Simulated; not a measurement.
# Bi2Cl4Cu2S2Br, a composed functional: a self-consistent calculation at fixed positions

Program: an electronic-structure code (development build), plane waves with its own PAW datasets. The cell is a crystal's, with a point defect. It was generated, and needn't be a real material.

## Input

Lengths are in Å, energies in eV and positions fractional. Keys for the starting density, mixing and convergence are left out.

```yaml
crystal:
  lattice:
    - [4.064511, 0.011037, 0.071829]
    - [2.014478, -6.685726, 0.047997]
    - [-0.155585, 0.016248, -8.847396]
  atoms:
    - { symbol: Bi, position: [0.267225, 0.387567, 0.748238] }
    - { symbol: Bi, position: [0.716215, 0.582572, 0.244889] }
    - { symbol: Cl, position: [0.325023, 0.281195, 0.457115] }
    - { symbol: Cl, position: [0.613761, 0.733577, 0.924735] }
    - { symbol: Cl, position: [0.615137, 0.730058, 0.564491] }
    - { symbol: Cl, position: [0.371532, 0.283039, 0.055276] }
    - { symbol: Cu, position: [0.968597, 0.003172, 0.477909] }
    - { symbol: Cu, position: [0.915585, 0.022881, 0.994223] }
    - { symbol: S, position: [0.951432, 0.115815, 0.777669] }
    - { symbol: S, position: [0.040029, 0.874332, 0.246269] }
    - { symbol: Br, position: [0.089073, 0.19935, 0.254389] }
kpoints:
  mp_grid: { grid: [5, 3, 2], shift: [0.5, 0.0, 0.0] }
magnetization:
  spin_polarized: false
scf:
  occupations: { method: fermi_dirac, width: 0.0666 }
  lower_state_search: "off"
hamiltonian:
  pseudopotentials: { kind: paw }
  xc: { exchange: { pbe: 0.83, slater: 0.17 }, correlation: pbe }
basis:
  ecutwfc: 420
```

## Result

- Free energy: -46698.9356 eV per cell, -4245.3578 eV per atom (its zero depends on the PAW datasets)
- Energy extrapolated to zero smearing: -46698.8984 eV per cell
- Valence electrons: 115
- k-points at the start of the run: 16
- Spin: not polarised

Electrons near each atom are the smooth valence density's integral over a sphere (radii in Å: Bi 1.40, Cl 1.28, Cu 1.40, S 1.32, Br 1.40). The spheres may overlap, only waves up to 11 Å⁻¹ are summed, and the values aren't ionic charges.

| Atom | Electrons |
|---|---|
| Bi 1 | 12.63 |
| Bi 2 | 12.64 |
| Cl 3 | 6.38 |
| Cl 4 | 6.12 |
| Cl 5 | 6.11 |
| Cl 6 | 6.32 |
| Cu 7 | 18.32 |
| Cu 8 | 18.63 |
| S 9 | 5.42 |
| S 10 | 5.43 |
| Br 11 | 6.63 |

Long-wave Fourier components of the smooth valence density, as its integral over the cell times exp(-iG·r), in electrons:

| h k l | d, Å | Re | Im |
|---|---|---|---|
| 0 0 1 | 8.843 | 1.06 | -6.56 |
| 0 1 0 | 6.691 | 20.0 | -9.75 |
| 0 1 -1 | 5.346 | -6.31 | -0.43 |
| 0 1 1 | 5.326 | 7.24 | -4.03 |
| 0 0 2 | 4.422 | 13.5 | 6.12 |
| 1 0 0 | 3.893 | 24.5 | 7.86 |
| 1 1 0 | 3.881 | 16.2 | 3.11 |
| 0 1 -2 | 3.695 | 37.3 | -6.36 |
| 0 1 2 | 3.683 | 38.4 | 7.97 |
| 1 0 -1 | 3.607 | -12.1 | 11.2 |
| 1 1 -1 | 3.601 | 12.6 | 7.00 |
| 1 0 1 | 3.521 | 7.94 | 1.03 |
| 1 1 1 | 3.510 | -10.7 | 0.15 |
| 0 2 0 | 3.346 | 17.9 | -4.50 |

This state isn't known to be the ground state.
